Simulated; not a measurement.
# Cs2TeBr6, r2SCAN: a self-consistent calculation at fixed positions

Program: an electronic-structure code (development build), plane waves with its own PAW datasets. The cell is a known structure type with other elements put in, at an estimated volume, with no exact symmetry. It was generated, and needn't be a real material.

## Input

Lengths are in Å, energies in eV and positions fractional. Keys for the starting density, mixing and convergence are left out.

```yaml
crystal:
  lattice:
    - [-0.00682083, 5.52593567, 5.5263058]
    - [5.47104932, 0.01906968, 5.5004153]
    - [5.44929286, 5.47828769, 0.04082614]
  atoms:
    - { symbol: Cs, position: [0.243261, 0.26131, 0.248658] }
    - { symbol: Cs, position: [0.748486, 0.748293, 0.751185] }
    - { symbol: Te, position: [0.99363, 0.002926, 0.002977] }
    - { symbol: Br, position: [0.756772, 0.247991, 0.235405] }
    - { symbol: Br, position: [0.240094, 0.763392, 0.237892] }
    - { symbol: Br, position: [0.245351, 0.760089, 0.761815] }
    - { symbol: Br, position: [0.771946, 0.23375, 0.760296] }
    - { symbol: Br, position: [0.250322, 0.238337, 0.754471] }
    - { symbol: Br, position: [0.76175, 0.755034, 0.241527] }
kpoints:
  mp_grid: { grid: [3, 3, 3], shift: [0.5, 0.0, 0.0] }
magnetization:
  spin_polarized: false
scf:
  occupations: { method: fermi_dirac }
  lower_state_search: "off"
hamiltonian:
  pseudopotentials: { kind: paw }
  xc: r2scan
basis:
  ecutwfc: 500
```

## Result

- Free energy: -35134.7280 eV per cell, -3903.8587 eV per atom (its zero depends on the PAW datasets)
- Energy extrapolated to zero smearing: -35134.7280 eV per cell
- Valence electrons: 76
- k-points at the start of the run: 14
- Spin: not polarised

Electrons near each atom are the smooth valence density's integral over a sphere (radii in Å: Cs 1.40, Te 1.40, Br 1.40). The spheres may overlap, only waves up to 11 Å⁻¹ are summed, and the values aren't ionic charges.

| Atom | Electrons |
|---|---|
| Cs 1 | 6.67 |
| Cs 2 | 6.67 |
| Te 3 | 13.94 |
| Br 4 | 6.11 |
| Br 5 | 6.11 |
| Br 6 | 6.10 |
| Br 7 | 6.13 |
| Br 8 | 6.08 |
| Br 9 | 6.10 |

Long-wave Fourier components of the smooth valence density, as the integral over the cell of the density times exp(-iG·r), in electrons:

| h k l | d, Å | Re | Im |
|---|---|---|---|
| 1 0 0 | 6.362 | 15.9 | 0.40 |
| 1 1 1 | 6.351 | 16.3 | -0.06 |
| 0 1 0 | 6.322 | 15.2 | -0.19 |
| 0 0 1 | 6.289 | 15.9 | -0.22 |
| 1 1 0 | 5.493 | 11.5 | -0.14 |
| 1 0 1 | 5.492 | 11.7 | 0.04 |
| 0 1 1 | 5.463 | 11.6 | 0.58 |
| 2 1 1 | 3.908 | 11.8 | 1.29 |
| 1 -1 0 | 3.884 | 11.7 | 0.89 |
| 1 2 1 | 3.879 | 11.7 | -0.33 |
| 1 0 -1 | 3.868 | 11.6 | 1.07 |
| 1 1 2 | 3.863 | 11.8 | 0.12 |
| 0 1 -1 | 3.860 | 11.7 | -0.64 |
| 2 0 1 | 3.325 | 7.96 | 0.71 |

This state isn't known to be the ground state.
